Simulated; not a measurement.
# Hg2S4Bi, r2SCAN with spin-orbit coupling: a self-consistent calculation at fixed positions

Program: an electronic-structure code (development build), plane waves with its own PAW datasets. The cell is a known structure type with other elements put in, then strained and with its atoms displaced. It was generated, and needn't be a real material.

## Input

Lengths are in Å, energies in eV and positions fractional. Keys for the starting density, mixing and convergence are left out.

```yaml
crystal:
  lattice:
    - [0.00504, 5.618274, 0.001824]
    - [5.622974, 0.00504, -0.001108]
    - [2.815115, 2.809832, -5.624219]
  atoms:
    - { symbol: Hg, position: [0.490231, 0.498713, 0.008722] }
    - { symbol: Hg, position: [0.247032, 0.762495, 0.501972] }
    - { symbol: S, position: [0.865499, 0.299248, 0.787434] }
    - { symbol: S, position: [0.678307, 0.646082, 0.231962] }
    - { symbol: S, position: [0.334416, 0.899295, 0.790375] }
    - { symbol: S, position: [0.084253, 0.116262, 0.223056] }
    - { symbol: Bi, position: [0.749264, 0.24552, 0.501267] }
kpoints:
  mp_grid: { grid: [4, 4, 3], shift: [0.0, 0.0, 0.0] }
magnetization:
  noncollinear: true
  spin_orbit: true
scf:
  occupations: { method: fermi_dirac }
hamiltonian:
  pseudopotentials: { kind: paw_fr }
  xc: r2scan
basis:
  ecutwfc: 500
```

## Result

- Free energy: -43604.8790 eV per cell, -6229.2684 eV per atom (its zero depends on the PAW datasets)
- Energy extrapolated to zero smearing: -43604.8215 eV per cell
- Valence electrons: 79
- k-points at the start of the run: 26
- Spin: spinor wavefunctions, with every site's spin moment under 0.01 μB

Electrons near each atom are the smooth valence density's integral over a sphere (radii in Å: Hg 1.40, S 1.32, Bi 1.40). The spheres may overlap, only waves up to 11 Å⁻¹ are summed, and the values aren't ionic charges.

| Atom | Electrons |
|---|---|
| Hg 1 | 18.59 |
| Hg 2 | 18.50 |
| S 3 | 5.27 |
| S 4 | 5.31 |
| S 5 | 5.28 |
| S 6 | 5.30 |
| Bi 7 | 13.03 |

Long-wave Fourier components of the smooth valence density, as its integral over the cell times exp(-iG·r), in electrons:

| h k l | d, Å | Re | Im |
|---|---|---|---|
| 0 0 1 | 5.625 | -8.36 | -0.79 |
| 0 1 1 | 5.030 | -15.2 | -3.17 |
| 0 1 0 | 5.029 | -12.1 | 3.93 |
| 1 0 0 | 5.028 | -13.6 | -4.91 |
| 1 0 1 | 5.025 | -13.9 | 3.78 |
| 1 1 1 | 3.978 | -9.43 | 1.18 |
| 1 -1 0 | 3.971 | -9.38 | -0.40 |
| 1 1 0 | 3.248 | 36.4 | -10.6 |
| 1 1 2 | 3.248 | 34.9 | 9.50 |
| 1 -1 -1 | 3.245 | 34.4 | 13.8 |
| 1 -1 1 | 3.243 | 34.4 | -10.2 |
| 0 1 2 | 3.120 | -12.6 | 6.93 |
| 1 0 -1 | 3.120 | -14.1 | 3.91 |
| 0 1 -1 | 3.119 | -14.8 | -6.77 |

This state isn't known to be the ground state.
